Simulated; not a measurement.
# Sb2Y2Zn2Te6, PBE: a self-consistent calculation at fixed positions

Program: an electronic-structure code (development build), plane waves with its own PAW datasets. The cell is a known structure type with other elements put in, at an estimated volume. It was generated, and needn't be a real material.

## Input

Lengths are in Å, energies in eV and positions fractional. Keys for the starting density, mixing and convergence are left out.

```yaml
crystal:
  lattice:
    - [4.225226, 0.0, 0.0]
    - [2.112613, -8.048725, 0.0]
    - [0.0, 0.0, -11.183593]
  atoms:
    - { symbol: Sb, position: [0.74432, 0.51136, 0.75] }
    - { symbol: Sb, position: [0.25568, 0.48864, 0.25] }
    - { symbol: "Y", position: [0.0, 0.0, 0.0] }
    - { symbol: "Y", position: [0.0, 0.0, 0.5] }
    - { symbol: Zn, position: [0.46003, 0.07994, 0.75] }
    - { symbol: Zn, position: [0.53997, 0.92006, 0.25] }
    - { symbol: Te, position: [0.37728, 0.24544, 0.94361] }
    - { symbol: Te, position: [0.62272, 0.75456, 0.44361] }
    - { symbol: Te, position: [0.62272, 0.75456, 0.05639] }
    - { symbol: Te, position: [0.37728, 0.24544, 0.55639] }
    - { symbol: Te, position: [0.0588, 0.8824, 0.75] }
    - { symbol: Te, position: [0.9412, 0.1176, 0.25] }
kpoints:
  mp_grid: { grid: [5, 3, 2], shift: [0.0, 0.0, 0.5] }
magnetization:
  spin_polarized: false
scf:
  occupations: { method: fermi_dirac, width: 0.0313 }
  lower_state_search: "off"
hamiltonian:
  pseudopotentials: { kind: paw }
  xc: pbe
basis:
  ecutwfc: 420
```

## Result

- Free energy: -69187.9722 eV per cell, -5765.6643 eV per atom (its zero depends on the PAW datasets)
- Energy extrapolated to zero smearing: -69187.9481 eV per cell
- Valence electrons: 172
- k-points at the start of the run: 8
- Spin: not polarised

Electrons near each atom are the smooth valence density's integral over a sphere (radii in Å: Sb 1.40, Y 1.40, Zn 1.40, Te 1.40). The spheres may overlap, only waves up to 11 Å⁻¹ are summed, and the values aren't ionic charges.

| Atom | Electrons |
|---|---|
| Sb 1 | 12.73 |
| Sb 2 | 12.73 |
| Y 3 | 8.96 |
| Y 4 | 8.96 |
| Zn 5 | 11.43 |
| Zn 6 | 11.43 |
| Te 7 | 14.20 |
| Te 8 | 14.20 |
| Te 9 | 14.20 |
| Te 10 | 14.20 |
| Te 11 | 14.25 |
| Te 12 | 14.25 |

Long-wave Fourier components of the smooth valence density, as its integral over the cell times exp(-iG·r), in electrons:

| h k l | d, Å | Re | Im |
|---|---|---|---|
| 0 1 0 | 8.049 | 35.1 | 0.00 |
| 0 1 1 | 6.533 | 9.25 | 0.00 |
| 0 1 -1 | 6.533 | -9.25 | 0.00 |
| 0 0 2 | 5.592 | -15.1 | 0.00 |
| 0 1 2 | 4.592 | 3.23 | 0.00 |
| 0 1 -2 | 4.592 | 3.23 | 0.00 |
| 1 0 0 | 4.087 | -17.3 | 0.00 |
| 1 1 0 | 4.087 | -17.3 | 0.00 |
| 0 2 0 | 4.024 | 1.21 | 0.00 |
| 1 0 1 | 3.838 | 2.97 | 0.00 |
| 1 0 -1 | 3.838 | -2.97 | 0.00 |
| 1 1 1 | 3.838 | -2.97 | 0.00 |
| 1 1 -1 | 3.838 | 2.97 | 0.00 |
| 0 2 1 | 3.787 | -2.58 | 0.00 |

This state isn't known to be the ground state.
